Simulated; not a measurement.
# Co2P2, r2SCAN: a self-consistent calculation at fixed positions

Program: an electronic-structure code (development build), plane waves with its own PAW datasets. The cell is a known structure type with other elements put in, at an estimated volume. It was generated, and needn't be a real material.

## Input

Lengths are in Å, energies in eV and positions fractional. Keys for the starting density, mixing and convergence are left out.

```yaml
crystal:
  lattice:
    - [5.03740867, 2.51870433, 2.51870433]
    - [2.51870433, 5.03740867, 2.51870433]
    - [2.51870433, 2.51870433, 5.03740867]
  atoms:
    - { symbol: Co, position: [0.0, 0.0, 0.0], spin: 4.0 }
    - { symbol: Co, position: [0.5, 0.5, 0.5], spin: 4.0 }
    - { symbol: P, position: [0.25, 0.25, 0.25] }
    - { symbol: P, position: [0.75, 0.75, 0.75] }
kpoints:
  mp_grid: { grid: [6, 6, 6], shift: [0.0, 0.0, 0.0] }
magnetization:
  spin_polarized: true
scf:
  occupations: { method: fermi_dirac }
hamiltonian:
  pseudopotentials: { kind: paw }
  xc: r2scan
basis:
  ecutwfc: 500
```

## Result

- Free energy: -11780.1854 eV per cell, -2945.0463 eV per atom (its zero depends on the PAW datasets)
- Energy extrapolated to zero smearing: -11780.1516 eV per cell
- Valence electrons: 44
- k-points at the start of the run: 112 (the crystal's symmetry wasn't imposed)
- Spin: collinear
- Total spin moment of the cell: about 3.8 μB

Electrons near each atom are the smooth valence density's integral over a sphere (radii in Å: Co 1.39, P 1.39). The spheres may overlap, only waves up to 11 Å⁻¹ are summed, and the values aren't ionic charges. The spin moments are the program's own, from other spheres that don't overlap.

| Atom | Electrons | Spin moment, μB |
|---|---|---|
| Co 1 | 16.36 | 1.96 |
| Co 2 | 16.36 | 1.96 |
| P 3 | 4.49 | -0.06 |
| P 4 | 4.49 | -0.06 |

Long-wave Fourier components of the smooth valence density, as its integral over the cell times exp(-iG·r), in electrons:

| h k l | d, Å | Re | Im |
|---|---|---|---|
| 1 0 1 | 2.908 | 21.4 | 0.00 |
| 0 1 1 | 2.908 | 21.4 | 0.00 |
| 1 1 0 | 2.908 | 21.4 | 0.00 |
| 2 2 2 | 2.908 | 21.4 | 0.00 |
| 1 1 2 | 2.519 | 24.7 | 0.00 |
| 2 1 1 | 2.519 | 24.7 | 0.00 |
| 1 2 1 | 2.519 | 24.7 | 0.00 |
| 0 1 -1 | 1.781 | 17.2 | 0.00 |
| 1 0 -1 | 1.781 | 17.2 | 0.00 |
| 1 -1 0 | 1.781 | 17.2 | 0.00 |
| 3 2 3 | 1.781 | 17.4 | 0.00 |
| 2 3 3 | 1.781 | 17.4 | 0.00 |
| 3 3 2 | 1.781 | 17.4 | 0.00 |
| 0 0 2 | 1.519 | 14.7 | 0.00 |

This state isn't known to be the ground state.
